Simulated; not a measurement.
# Cd2Sc4O8, r2SCAN: a self-consistent calculation at fixed positions

Program: an electronic-structure code (development build), plane waves with its own PAW datasets. The cell is a known structure type with other elements put in, at an estimated volume. It was generated, and needn't be a real material.

## Input

Lengths are in Å, energies in eV and positions fractional. Keys for the starting density, mixing and convergence are left out.

```yaml
crystal:
  lattice:
    - [0.0, 4.688207, 4.688207]
    - [4.688207, 0.0, 4.688207]
    - [4.688207, 4.688207, 0.0]
  atoms:
    - { symbol: Cd, position: [0.125, 0.125, 0.125] }
    - { symbol: Cd, position: [0.875, 0.875, 0.875] }
    - { symbol: Sc, position: [0.5, 0.5, 0.5] }
    - { symbol: Sc, position: [0.0, 0.5, 0.5] }
    - { symbol: Sc, position: [0.5, 0.5, 0.0] }
    - { symbol: Sc, position: [0.5, 0.0, 0.5] }
    - { symbol: O, position: [0.2662, 0.2662, 0.2662] }
    - { symbol: O, position: [0.2986, 0.7338, 0.7338] }
    - { symbol: O, position: [0.2662, 0.2662, 0.7014] }
    - { symbol: O, position: [0.7338, 0.2986, 0.7338] }
    - { symbol: O, position: [0.7014, 0.2662, 0.2662] }
    - { symbol: O, position: [0.7338, 0.7338, 0.7338] }
    - { symbol: O, position: [0.2662, 0.7014, 0.2662] }
    - { symbol: O, position: [0.7338, 0.7338, 0.2986] }
kpoints:
  mp_grid: { grid: [4, 4, 4], shift: [0.0, 0.0, 0.0] }
magnetization:
  spin_polarized: false
scf:
  occupations: { method: fermi_dirac }
  lower_state_search: "off"
hamiltonian:
  pseudopotentials: { kind: paw }
  xc: r2scan
basis:
  ecutwfc: 500
```

## Result

- Free energy: -29668.9928 eV per cell, -2119.2138 eV per atom (its zero depends on the PAW datasets)
- Energy extrapolated to zero smearing: -29668.9928 eV per cell
- Valence electrons: 132
- k-points at the start of the run: 8
- Spin: not polarised

Electrons near each atom are the smooth valence density's integral over a sphere (radii in Å: Cd 1.40, Sc 1.40, O 0.95). The spheres may overlap, only waves up to 11 Å⁻¹ are summed, and the values aren't ionic charges.

| Atom | Electrons |
|---|---|
| Cd 1 | 18.54 |
| Cd 2 | 18.54 |
| Sc 3 | 9.65 |
| Sc 4 | 9.65 |
| Sc 5 | 9.65 |
| Sc 6 | 9.65 |
| O 7 | 5.68 |
| O 8 | 5.68 |
| O 9 | 5.68 |
| O 10 | 5.68 |
| O 11 | 5.68 |
| O 12 | 5.68 |
| O 13 | 5.68 |
| O 14 | 5.68 |

Long-wave Fourier components of the smooth valence density, as its integral over the cell times exp(-iG·r), in electrons:

| h k l | d, Å | Re | Im |
|---|---|---|---|
| 0 0 1 | 5.413 | 0.02 | 0.00 |
| 0 1 0 | 5.413 | 0.02 | 0.00 |
| 1 0 0 | 5.413 | 0.02 | 0.00 |
| 1 1 1 | 5.413 | -0.02 | 0.00 |
| 1 2 1 | 3.315 | -30.2 | 0.00 |
| 2 1 1 | 3.315 | -30.2 | 0.00 |
| 0 1 -1 | 3.315 | 30.2 | 0.00 |
| 1 0 -1 | 3.315 | 30.2 | 0.00 |
| 1 1 2 | 3.315 | -30.2 | 0.00 |
| 1 -1 0 | 3.315 | 30.2 | 0.00 |
| 0 1 2 | 2.827 | -28.3 | 0.00 |
| 0 2 1 | 2.827 | -28.3 | 0.00 |
| 1 0 2 | 2.827 | -28.3 | 0.00 |
| 1 2 2 | 2.827 | -28.3 | 0.00 |

This state isn't known to be the ground state.
